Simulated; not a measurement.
# Ge4Cl4Cr4, PBE +U: a self-consistent calculation at fixed positions

Program: an electronic-structure code (development build), plane waves with its own PAW datasets. The cell is a known structure type with other elements put in, at an estimated volume. It was generated, and needn't be a real material.

## Input

Lengths are in Å, energies in eV and positions fractional. Keys for the starting density, mixing and convergence are left out.

```yaml
crystal:
  lattice:
    - [4.60157469, 0.0, 5.78570511]
    - [-2.30078734, 3.98508533, 0.0]
    - [4.60157469, 0.0, -5.78570511]
  atoms:
    - { symbol: Ge, position: [0.04165, 0.6667, 0.29165] }
    - { symbol: Ge, position: [0.54165, 0.6667, 0.79165] }
    - { symbol: Ge, position: [0.4583, 0.3333, 0.2083] }
    - { symbol: Ge, position: [0.9583, 0.3333, 0.7083] }
    - { symbol: Cl, position: [0.29165, 0.6667, 0.04165] }
    - { symbol: Cl, position: [0.79165, 0.6667, 0.54165] }
    - { symbol: Cl, position: [0.2083, 0.3333, 0.4583] }
    - { symbol: Cl, position: [0.7083, 0.3333, 0.9583] }
    - { symbol: Cr, position: [0.0, 0.0, 0.0], spin: 3.0 }
    - { symbol: Cr, position: [0.5, 0.0, 0.5], spin: 3.0 }
    - { symbol: Cr, position: [0.25, 0.0, 0.75], spin: -3.0 }
    - { symbol: Cr, position: [0.75, 0.0, 0.25], spin: -3.0 }
kpoints:
  mp_grid: { grid: [3, 5, 3], shift: [0.5, 0.5, 0.5] }
magnetization:
  spin_polarized: true
scf:
  occupations: { method: cold, width: 0.0152 }
hamiltonian:
  pseudopotentials: { kind: paw }
  xc: pbe
  hubbard:
    projectors: all-electron-ortho-atomic
    sites: [{ species: Cr, l: d, u_eff: 2.25 }]
basis:
  ecutwfc: 420
```

## Result

- Free energy: -34997.0280 eV per cell, -2916.4190 eV per atom (its zero depends on the PAW datasets)
- Energy extrapolated to zero smearing: -34997.0280 eV per cell
- Valence electrons: 140
- k-points at the start of the run: 23
- Spin: collinear
- Total spin moment of the cell: about 0.0 μB

Electrons near each atom are the smooth valence density's integral over a sphere (radii in Å: Ge 1.40, Cl 1.28, Cr 1.40). The spheres may overlap, only waves up to 11 Å⁻¹ are summed, and the values aren't ionic charges. The spin moments are the program's own, from other spheres that don't overlap.

| Atom | Electrons | Spin moment, μB |
|---|---|---|
| Ge 1 | 12.66 | 0.00 |
| Ge 2 | 12.66 | 0.00 |
| Ge 3 | 12.66 | 0.00 |
| Ge 4 | 12.66 | 0.00 |
| Cl 5 | 6.25 | 0.00 |
| Cl 6 | 6.25 | 0.00 |
| Cl 7 | 6.25 | 0.00 |
| Cl 8 | 6.25 | 0.00 |
| Cr 9 | 12.99 | 4.11 |
| Cr 10 | 12.99 | 4.11 |
| Cr 11 | 12.99 | -4.11 |
| Cr 12 | 12.99 | -4.11 |

Long-wave Fourier components of the smooth valence density, as its integral over the cell times exp(-iG·r), in electrons:

| h k l | d, Å | Re | Im |
|---|---|---|---|
| 0 1 0 | 3.985 | 12.4 | 0.00 |
| 1 0 1 | 3.985 | 12.4 | -0.01 |
| 1 -1 1 | 3.985 | 12.4 | -0.01 |
| 1 1 -1 | 3.282 | -21.5 | 0.00 |
| 1 -1 -1 | 3.282 | 21.5 | 0.00 |
| 0 0 2 | 3.282 | -21.5 | -0.01 |
| 2 0 0 | 3.282 | 21.5 | 0.01 |
| 0 1 -2 | 3.282 | 21.5 | -0.01 |
| 2 -1 0 | 3.282 | -21.5 | -0.01 |
| 2 0 -2 | 2.893 | -14.5 | 0.00 |
| 2 -1 -2 | 2.341 | 52.1 | 0.00 |
| 2 1 -2 | 2.341 | 52.1 | 0.00 |
| 1 0 -3 | 2.341 | 52.1 | -0.01 |
| 3 0 -1 | 2.341 | 52.1 | 0.01 |

This state isn't known to be the ground state.
